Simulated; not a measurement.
# S8Ga2Sc4, PBE: a self-consistent calculation at fixed positions

Program: an electronic-structure code (development build), plane waves with its own PAW datasets. The cell is disordered. It was generated, and needn't be a real material.

## Input

Lengths are in Å, energies in eV and positions fractional. Keys for the starting density, mixing and convergence are left out.

```yaml
crystal:
  lattice:
    - [7.188581, -0.389337, -0.366552]
    - [0.055407, 7.94734, 1.687179]
    - [-0.114541, -0.390969, 5.574639]
  atoms:
    - { symbol: S, position: [0.305147, 0.993644, 0.479158] }
    - { symbol: S, position: [0.209343, 0.289243, 0.157079] }
    - { symbol: S, position: [0.651524, 0.970287, 0.542397] }
    - { symbol: S, position: [0.984307, 0.079158, 0.521457] }
    - { symbol: S, position: [0.438922, 0.85857, 0.938068] }
    - { symbol: S, position: [0.152422, 0.361591, 0.658175] }
    - { symbol: S, position: [0.726174, 0.743583, 0.181869] }
    - { symbol: S, position: [0.153374, 0.610287, 0.105645] }
    - { symbol: Ga, position: [0.480642, 0.510291, 0.041125] }
    - { symbol: Ga, position: [0.469257, 0.191844, 0.777969] }
    - { symbol: Sc, position: [0.420691, 0.647977, 0.514726] }
    - { symbol: Sc, position: [0.056122, 0.962385, 0.040266] }
    - { symbol: Sc, position: [0.88197, 0.664763, 0.690609] }
    - { symbol: Sc, position: [0.840074, 0.389522, 0.278267] }
kpoints:
  mp_grid: { grid: [3, 3, 3], shift: [0.5, 0.5, 0.0] }
magnetization:
  spin_polarized: false
scf:
  occupations: { method: fermi_dirac }
  lower_state_search: "off"
hamiltonian:
  pseudopotentials: { kind: paw }
  xc: pbe
basis:
  ecutwfc: 420
```

## Result

- Free energy: -23328.8348 eV per cell, -1666.3453 eV per atom (its zero depends on the PAW datasets)
- Energy extrapolated to zero smearing: -23328.6574 eV per cell
- Valence electrons: 118
- k-points at the start of the run: 14
- Spin: not polarised

Electrons near each atom are the smooth valence density's integral over a sphere (radii in Å: S 1.32, Ga 1.40, Sc 1.40). The spheres may overlap, only waves up to 11 Å⁻¹ are summed, and the values aren't ionic charges.

| Atom | Electrons |
|---|---|
| S 1 | 5.16 |
| S 2 | 5.14 |
| S 3 | 5.14 |
| S 4 | 5.19 |
| S 5 | 5.13 |
| S 6 | 5.12 |
| S 7 | 5.19 |
| S 8 | 5.22 |
| Ga 9 | 11.89 |
| Ga 10 | 11.68 |
| Sc 11 | 9.26 |
| Sc 12 | 9.20 |
| Sc 13 | 9.24 |
| Sc 14 | 9.25 |

Long-wave Fourier components of the smooth valence density, as its integral over the cell times exp(-iG·r), in electrons:

| h k l | d, Å | Re | Im |
|---|---|---|---|
| 0 1 0 | 8.037 | -7.24 | 4.15 |
| 1 0 0 | 7.184 | -8.82 | -7.60 |
| 0 0 1 | 5.526 | 4.14 | 2.27 |
| 1 -1 0 | 5.488 | 12.8 | -3.23 |
| 1 1 0 | 5.233 | -0.67 | -3.85 |
| 0 1 1 | 4.871 | -3.83 | 9.64 |
| 1 0 -1 | 4.513 | -6.94 | 3.74 |
| 0 1 -1 | 4.290 | -7.28 | -8.87 |
| 1 0 1 | 4.258 | -0.60 | -16.2 |
| 1 -1 -1 | 4.195 | 1.66 | -7.60 |
| 0 2 0 | 4.019 | 6.56 | -7.47 |
| 1 1 1 | 3.886 | -6.12 | -7.55 |
| 1 1 -1 | 3.718 | 25.2 | 20.1 |
| 1 -1 1 | 3.650 | 21.7 | -9.65 |

This state isn't known to be the ground state.
